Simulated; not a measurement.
# CdMgC2O5, a composed functional: a self-consistent calculation at fixed positions

Program: an electronic-structure code (development build), plane waves with its own PAW datasets. The cell is a crystal's, with a point defect. It was generated, and needn't be a real material.

## Input

Lengths are in Å, energies in eV and positions fractional. Keys for the starting density, mixing and convergence are left out.

```yaml
crystal:
  lattice:
    - [2.412569, 4.198373, 0.092483]
    - [-2.35676, 4.166152, 0.094397]
    - [-0.020692, -2.670417, 5.236898]
  atoms:
    - { symbol: Cd, position: [0.990259, 0.004295, 0.996641] }
    - { symbol: Mg, position: [0.498748, 0.48645, 0.488466] }
    - { symbol: C, position: [0.244028, 0.244926, 0.738467] }
    - { symbol: C, position: [0.76189, 0.757293, 0.268354] }
    - { symbol: O, position: [0.760675, 0.766964, 0.846721] }
    - { symbol: O, position: [0.782535, 0.309212, 0.837429] }
    - { symbol: O, position: [0.227682, 0.243861, 0.160816] }
    - { symbol: O, position: [0.693129, 0.232352, 0.168633] }
    - { symbol: O, position: [0.239705, 0.691593, 0.167123] }
kpoints:
  mp_grid: { grid: [5, 5, 4], shift: [0.0, 0.0, 0.0] }
magnetization:
  spin_polarized: false
scf:
  occupations: { method: tetrahedron }
  lower_state_search: "off"
hamiltonian:
  pseudopotentials: { kind: paw }
  xc: { exchange: { pbe: 0.75, rpbe: 0.25 }, correlation: pbe }
basis:
  ecutwfc: 420
```

## Result

- Free energy: -13490.8945 eV per cell, -1498.9883 eV per atom (its zero depends on the PAW datasets)
- Valence electrons: 68
- k-points at the start of the run: 51
- Spin: not polarised

Electrons near each atom are the smooth valence density's integral over a sphere (radii in Å: Cd 1.40, Mg 1.40, C 1.06, O 0.95). The spheres may overlap, only waves up to 11 Å⁻¹ are summed, and the values aren't ionic charges.

| Atom | Electrons |
|---|---|
| Cd 1 | 21.89 |
| Mg 2 | 9.05 |
| C 3 | 2.85 |
| C 4 | 2.83 |
| O 5 | 5.60 |
| O 6 | 5.73 |
| O 7 | 5.58 |
| O 8 | 5.69 |
| O 9 | 5.65 |

Long-wave Fourier components of the smooth valence density, as its integral over the cell times exp(-iG·r), in electrons:

| h k l | d, Å | Re | Im |
|---|---|---|---|
| 0 0 1 | 5.295 | 22.3 | -5.29 |
| 1 0 0 | 4.051 | 8.55 | 5.67 |
| 0 1 0 | 4.009 | 5.51 | -6.22 |
| 1 1 -1 | 3.998 | 4.16 | 5.04 |
| 1 1 0 | 3.768 | 20.9 | 2.91 |
| 1 0 -1 | 3.658 | 30.2 | 0.81 |
| 0 1 -1 | 3.622 | 20.6 | -2.75 |
| 1 0 1 | 2.905 | 12.9 | 5.20 |
| 0 1 1 | 2.892 | 18.7 | -1.22 |
| 1 1 -2 | 2.817 | 17.1 | 2.28 |
| 0 0 2 | 2.648 | 6.05 | -1.44 |
| 1 1 1 | 2.585 | 10.6 | -3.20 |
| 1 0 -2 | 2.501 | 16.0 | -1.61 |
| 0 1 -2 | 2.488 | 10.4 | 1.99 |

This state isn't known to be the ground state.
